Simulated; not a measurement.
# NTa, PBE: a self-consistent calculation at fixed positions

Program: an electronic-structure code (development build), plane waves with its own PAW datasets. The cell is strained, with displaced atoms. It was generated, and needn't be a real material.

## Input

Lengths are in Å, energies in eV and positions fractional. Keys for the starting density, mixing and convergence are left out.

```yaml
crystal:
  lattice:
    - [1.418488, 2.452673, -0.006488]
    - [-1.434177, 2.461731, 0.005185]
    - [-0.011455, -0.000738, 2.817047]
  atoms:
    - { symbol: "N", position: [0.838797, 0.089204, 0.077123] }
    - { symbol: Ta, position: [0.236696, 0.441207, 0.454634] }
kpoints:
  mp_grid: { grid: [7, 7, 6], shift: [0.0, 0.0, 0.5] }
magnetization:
  spin_polarized: false
scf:
  occupations: { method: gaussian, width: 0.104 }
  lower_state_search: "off"
hamiltonian:
  pseudopotentials: { kind: paw }
  xc: pbe
basis:
  ecutwfc: 420
```

## Result

- Free energy: -10316.5084 eV per cell, -5158.2542 eV per atom (its zero depends on the PAW datasets)
- Energy extrapolated to zero smearing: -10316.5077 eV per cell
- Valence electrons: 18
- k-points at the start of the run: 147
- Spin: not polarised

Electrons near each atom are the smooth valence density's integral over a sphere (radii in Å: N 1.02, Ta 1.40). The spheres may overlap, only waves up to 11 Å⁻¹ are summed, and the values aren't ionic charges.

| Atom | Electrons |
|---|---|
| N 1 | 5.37 |
| Ta 2 | 12.45 |

Long-wave Fourier components of the smooth valence density, as its integral over the cell times exp(-iG·r), in electrons:

| h k l | d, Å | Re | Im |
|---|---|---|---|
| 0 0 1 | 2.817 | -3.10 | -3.30 |
| 0 1 0 | 2.474 | -2.35 | -3.31 |
| 1 0 0 | 2.460 | 1.86 | -2.62 |
| 1 1 0 | 2.457 | 0.28 | 5.76 |
| 0 1 1 | 1.865 | 3.29 | 0.12 |
| 1 0 -1 | 1.860 | 0.71 | 4.73 |
| 0 1 -1 | 1.853 | 4.76 | 0.11 |
| 1 1 -1 | 1.852 | 1.59 | -1.31 |
| 1 1 1 | 1.851 | 3.84 | -2.22 |
| 1 0 1 | 1.846 | 0.59 | 3.62 |
| 1 -1 0 | 1.426 | 0.33 | 2.11 |
| 1 2 0 | 1.425 | 1.91 | -0.99 |
| 2 1 0 | 1.417 | 1.15 | 1.56 |
| 0 0 2 | 1.409 | 1.55 | -0.09 |

This state isn't known to be the ground state.
